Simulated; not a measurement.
# AuSc, PBE0: a self-consistent calculation at fixed positions

Program: an electronic-structure code (development build), plane waves with its own PAW datasets. The cell is a known structure type with other elements put in, then strained and with its atoms displaced. It was generated, and needn't be a real material.

## Input

Lengths are in Å, energies in eV and positions fractional. Keys for the starting density, mixing and convergence are left out.

```yaml
crystal:
  lattice:
    - [3.468591, 0.042317, 0.0515]
    - [0.042317, 3.290899, 0.060416]
    - [0.0515, 0.060416, 3.406733]
  atoms:
    - { symbol: Au, position: [0.928599, 0.995182, 0.017387] }
    - { symbol: Sc, position: [0.403052, 0.601686, 0.499814] }
kpoints:
  mp_grid: { grid: [3, 3, 3], shift: [0, 0, 0] }
magnetization:
  spin_polarized: false
scf:
  occupations: { method: fermi_dirac, width: 0.0957 }
hamiltonian:
  pseudopotentials: { kind: paw }
  xc: pbe0
basis:
  ecutwfc: 420
```

## Result

The hybrid ran on the mesh above. Its free energy and density were then corrected to a 5×6×5 mesh, by adding the change that a PBE run showed between the two meshes.

- Free energy: -15286.8012 eV per cell, -7643.4006 eV per atom (its zero depends on the PAW datasets)
- Valence electrons: 30
- k-points at the start of the run: 14
- Spin: not polarised

Electrons near each atom are the smooth valence density's integral over a sphere (radii in Å: Au 1.40, Sc 1.40). The spheres may overlap, only waves up to 11 Å⁻¹ are summed, and the values aren't ionic charges.

| Atom | Electrons |
|---|---|
| Au 1 | 18.00 |
| Sc 2 | 9.52 |

Long-wave Fourier components of the smooth valence density, as its integral over the cell times exp(-iG·r), in electrons:

| h k l | d, Å | Re | Im |
|---|---|---|---|
| 1 0 0 | 3.467 | 6.13 | 1.68 |
| 0 0 1 | 3.404 | 6.04 | -1.44 |
| 0 1 0 | 3.289 | 7.29 | 4.47 |
| 1 0 1 | 2.465 | 13.2 | 6.11 |
| 1 1 0 | 2.415 | 13.3 | 4.12 |
| 0 1 1 | 2.408 | 13.2 | -3.72 |
| 1 0 -1 | 2.394 | 11.9 | 7.70 |
| 1 -1 0 | 2.357 | 9.75 | 8.28 |
| 0 1 -1 | 2.324 | 12.6 | -1.66 |
| 1 1 1 | 2.014 | 2.40 | 2.67 |
| 1 -1 -1 | 1.943 | 4.45 | -0.41 |
| 1 -1 1 | 1.933 | 4.99 | -1.73 |
| 1 1 -1 | 1.928 | 1.52 | 3.73 |
| 2 0 0 | 1.733 | 4.44 | 7.15 |

This state isn't known to be the ground state.
